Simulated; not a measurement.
# LaCuGa3, a composed functional: a self-consistent calculation at fixed positions

Program: an electronic-structure code (development build), plane waves with its own PAW datasets. The cell is strained, with displaced atoms. It was generated, and needn't be a real material.

## Input

Lengths are in Å, energies in eV and positions fractional. Keys for the starting density, mixing and convergence are left out.

```yaml
crystal:
  lattice:
    - [0.084245, 4.340015, -0.00253]
    - [4.298593, 0.084245, 0.023713]
    - [2.1625, 2.215215, -5.199747]
  atoms:
    - { symbol: La, position: [0.123021, 0.134115, 0.735748] }
    - { symbol: Cu, position: [0.525826, 0.520738, 0.96656] }
    - { symbol: Ga, position: [0.87744, 0.388615, 0.230334] }
    - { symbol: Ga, position: [0.379321, 0.88588, 0.229994] }
    - { symbol: Ga, position: [0.755459, 0.753071, 0.482452] }
kpoints:
  mp_grid: { grid: [3, 3, 2], shift: [0, 0, 0] }
magnetization:
  spin_polarized: false
scf:
  occupations: { method: fermi_dirac }
hamiltonian:
  pseudopotentials: { kind: paw }
  xc:
    exchange: pbe
    correlation: pbe
    exx: [{ coeff: 0.265, omega: 0.556 }, { coeff: 0.084 }]
basis:
  ecutwfc: 420
```

## Result

The hybrid ran on the mesh above. Its free energy and density were then corrected to a 5×5×4 mesh, by adding the change that a PBE run showed between the two meshes.

- Free energy: -24231.5907 eV per cell, -4846.3181 eV per atom (its zero depends on the PAW datasets)
- Valence electrons: 69
- k-points at the start of the run: 10
- Spin: not polarised

Electrons near each atom are the smooth valence density's integral over a sphere (radii in Å: La 1.40, Cu 1.40, Ga 1.40). The spheres may overlap, only waves up to 11 Å⁻¹ are summed, and the values aren't ionic charges.

| Atom | Electrons |
|---|---|
| La 1 | 8.12 |
| Cu 2 | 18.68 |
| Ga 3 | 12.13 |
| Ga 4 | 12.13 |
| Ga 5 | 12.27 |

Long-wave Fourier components of the smooth valence density, as its integral over the cell times exp(-iG·r), in electrons:

| h k l | d, Å | Re | Im |
|---|---|---|---|
| 0 0 1 | 5.210 | 7.82 | -12.5 |
| 1 0 1 | 4.007 | -11.7 | -6.52 |
| 1 0 0 | 4.002 | -11.6 | 9.03 |
| 0 1 0 | 3.987 | -12.1 | 8.26 |
| 0 1 1 | 3.956 | -11.1 | -7.23 |
| 1 1 1 | 3.114 | 9.63 | -1.01 |
| 1 -1 0 | 2.994 | 9.34 | -1.35 |
| 0 1 -1 | 2.716 | -16.9 | -5.89 |
| 1 0 2 | 2.713 | -17.7 | 6.68 |
| 1 0 -1 | 2.709 | -16.7 | -5.60 |
| 0 1 2 | 2.687 | -17.3 | 6.25 |
| 1 1 0 | 2.681 | 2.89 | -23.6 |
| 1 1 2 | 2.664 | 2.31 | 20.2 |
| 1 -1 1 | 2.606 | 1.58 | 21.0 |

This state isn't known to be the ground state.
